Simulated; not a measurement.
# ZnSbLi2, HSE06: a self-consistent calculation at fixed positions

Program: an electronic-structure code (development build), plane waves with its own PAW datasets. The cell is a known structure type with other elements put in, at an estimated volume, with no exact symmetry. It was generated, and needn't be a real material.

## Input

Lengths are in Å, energies in eV and positions fractional. Keys for the starting density, mixing and convergence are left out.

```yaml
crystal:
  lattice:
    - [-0.05803351, 3.2376346, 3.24367431]
    - [3.08738048, -0.07623229, 3.2618731]
    - [3.07955868, 3.24801158, -0.06841049]
  atoms:
    - { symbol: Zn, position: [0.839045, 0.734612, 0.720263] }
    - { symbol: Sb, position: [0.502291, 0.469719, 0.587041] }
    - { symbol: Li, position: [0.037322, 0.023816, 0.978055] }
    - { symbol: Li, position: [0.287523, 0.24369, 0.271775] }
kpoints:
  mp_grid: { grid: [3, 3, 3], shift: [0, 0, 0] }
magnetization:
  spin_polarized: false
scf:
  occupations: { method: fermi_dirac, width: 0.0355 }
hamiltonian:
  pseudopotentials: { kind: paw }
  xc: hse06
basis:
  ecutwfc: 420
```

## Result

The hybrid ran on the mesh above. Its free energy and density were then corrected to a 5×5×5 mesh, by adding the change that a PBE run showed between the two meshes.

- Free energy: -10217.8894 eV per cell, -2554.4723 eV per atom (its zero depends on the PAW datasets)
- Valence electrons: 33
- k-points at the start of the run: 14
- Spin: not polarised

Electrons near each atom are the smooth valence density's integral over a sphere (radii in Å: Zn 1.40, Sb 1.40, Li 1.40). The spheres may overlap, only waves up to 11 Å⁻¹ are summed, and the values aren't ionic charges.

| Atom | Electrons |
|---|---|
| Zn 1 | 11.29 |
| Sb 2 | 13.27 |
| Li 3 | 2.72 |
| Li 4 | 2.85 |

Long-wave Fourier components of the smooth valence density, as its integral over the cell times exp(-iG·r), in electrons:

| h k l | d, Å | Re | Im |
|---|---|---|---|
| 0 1 0 | 3.760 | -9.11 | 4.98 |
| 0 0 1 | 3.747 | -8.91 | 12.9 |
| 1 0 0 | 3.736 | -3.90 | 5.56 |
| 1 1 1 | 3.645 | -9.50 | -3.75 |
| 1 1 0 | 3.286 | 1.38 | 5.32 |
| 1 0 1 | 3.280 | -0.04 | -1.31 |
| 0 1 1 | 3.112 | 0.34 | -5.46 |
| 0 1 -1 | 2.353 | 15.5 | 3.85 |
| 2 1 1 | 2.291 | 13.8 | -9.43 |
| 1 -1 0 | 2.281 | 15.4 | -6.27 |
| 1 0 -1 | 2.278 | 14.0 | -2.14 |
| 1 2 1 | 2.241 | 16.3 | -3.48 |
| 1 1 2 | 2.234 | 13.9 | -6.67 |
| 1 -1 1 | 1.991 | -0.47 | 8.37 |

This state isn't known to be the ground state.
